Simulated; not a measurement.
# Pu2, PBE: a self-consistent calculation at fixed positions

Program: an electronic-structure code (development build), plane waves with its own PAW datasets. The cell matches entry 1537897 of the Crystallography Open Database, at 1.011 times its volume per atom.

## Input

Lengths are in Å, energies in eV and positions fractional. Keys for the starting density, mixing and convergence are left out.

```yaml
crystal:
  lattice:
    - [0.0, 2.32605785, 2.32605785]
    - [4.6521157, 0.0, 4.6521157]
    - [2.32605785, 2.32605785, 0.0]
  atoms:
    - { symbol: Pu, position: [0.0, 0.0, 0.0] }
    - { symbol: Pu, position: [0.0, 0.5, 0.0] }
kpoints:
  mp_grid: { grid: [7, 4, 7], shift: [0.0, 0.5, 0.0] }
magnetization:
  spin_polarized: true
scf:
  occupations: { method: fermi_dirac }
hamiltonian:
  pseudopotentials: { kind: paw }
  xc: pbe
basis:
  ecutwfc: 420
```

## Result

- Free energy: -30143.4592 eV per cell, -15071.7296 eV per atom (its zero depends on the PAW datasets)
- Energy extrapolated to zero smearing: -30143.3003 eV per cell
- Valence electrons: 32
- k-points at the start of the run: 98 (the crystal's symmetry wasn't imposed)
- Spin: collinear
- Total spin moment of the cell: about 0.0 μB

Electrons near each atom are the smooth valence density's integral over a sphere (radii in Å: Pu 1.40). The spheres may overlap, only waves up to 11 Å⁻¹ are summed, and the values aren't ionic charges. The spin moments are the program's own, from other spheres that don't overlap.

| Atom | Electrons | Spin moment, μB |
|---|---|---|
| Pu 1 | 13.50 | -4.95 |
| Pu 2 | 13.50 | 4.95 |

Long-wave Fourier components of the smooth valence density, as the integral over the cell of the density times exp(-iG·r), in electrons:

| h k l | d, Å | Re | Im |
|---|---|---|---|
| 0 0 1 | 2.686 | 12.7 | 0.00 |
| 0 2 0 | 2.686 | 12.6 | 0.00 |
| 1 0 0 | 2.686 | 12.7 | 0.00 |
| 1 2 1 | 2.686 | 12.7 | 0.00 |
| 0 2 1 | 2.326 | 9.78 | 0.00 |
| 1 0 1 | 2.326 | 9.78 | 0.00 |
| 1 2 0 | 2.326 | 9.78 | 0.00 |
| 0 2 -1 | 1.645 | 3.65 | 0.00 |
| 1 0 -1 | 1.645 | 3.66 | 0.00 |
| 1 2 2 | 1.645 | 3.66 | 0.00 |
| 1 4 1 | 1.645 | 3.65 | 0.00 |
| 1 -2 0 | 1.645 | 3.65 | 0.00 |
| 2 2 1 | 1.645 | 3.66 | 0.00 |
| 0 2 2 | 1.403 | 1.44 | 0.00 |

This state isn't known to be the ground state. An open f shell has many self-consistent states, and a run often ends in a higher one.
